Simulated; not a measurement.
# InLi2Au, PBE: a self-consistent calculation at fixed positions

Program: an electronic-structure code (development build), plane waves with its own PAW datasets. The cell is a slab in vacuum. It was generated, and needn't be a real material.

## Input

Lengths are in Å, energies in eV and positions fractional. Keys for the starting density, mixing and convergence are left out.

```yaml
crystal:
  lattice:
    - [4.668288, 0.0, 0.0]
    - [2.281487, -3.972299, 0.0]
    - [0.0, 0.0, 16.696466]
  atoms:
    - { symbol: In, position: [0.04563, 0.02382, 0.041314] }
    - { symbol: Li, position: [0.482626, 0.382314, 0.091662] }
    - { symbol: Au, position: [0.008083, 0.055699, 0.207866] }
    - { symbol: Li, position: [0.665768, 0.697647, 0.129232] }
kpoints:
  mp_grid: { grid: [5, 5, 1], shift: [0.0, 0.5, 0.0] }
magnetization:
  spin_polarized: false
scf:
  occupations: { method: fermi_dirac }
  lower_state_search: "off"
hamiltonian:
  pseudopotentials: { kind: paw }
  xc: pbe
basis:
  ecutwfc: 420
```

## Result

- Free energy: -19155.3851 eV per cell, -4788.8463 eV per atom (its zero depends on the PAW datasets)
- Energy extrapolated to zero smearing: -19155.3618 eV per cell
- Valence electrons: 38
- k-points at the start of the run: 13
- Spin: not polarised

Electrons near each atom are the smooth valence density's integral over a sphere (radii in Å: In 1.40, Li 1.40, Au 1.40). The spheres may overlap, only waves up to 11 Å⁻¹ are summed, and the values aren't ionic charges.

| Atom | Electrons |
|---|---|
| In 1 | 11.43 |
| Li 2 | 2.75 |
| Au 3 | 17.71 |
| Li 4 | 2.59 |

Long-wave Fourier components of the smooth valence density, as its integral over the cell times exp(-iG·r), in electrons:

| h k l | d, Å | Re | Im |
|---|---|---|---|
| 0 0 1 | 16.697 | 21.6 | -25.0 |
| 0 0 2 | 8.348 | -4.00 | -20.1 |
| 0 0 3 | 5.566 | -6.22 | -0.15 |
| 0 0 4 | 4.174 | 8.41 | 3.20 |
| 1 0 0 | 4.048 | 20.1 | -1.70 |
| 1 1 0 | 4.002 | 21.6 | -9.53 |
| 0 1 0 | 3.972 | 20.3 | -5.71 |
| 1 0 1 | 3.934 | 9.57 | -15.7 |
| 1 0 -1 | 3.934 | 9.91 | 12.5 |
| 1 1 1 | 3.891 | 5.06 | -19.4 |
| 1 1 -1 | 3.891 | 18.3 | 9.48 |
| 0 1 1 | 3.864 | 6.01 | -16.1 |
| 0 1 -1 | 3.864 | 14.7 | 11.4 |
| 1 0 2 | 3.643 | -5.25 | -9.92 |

This state isn't known to be the ground state.
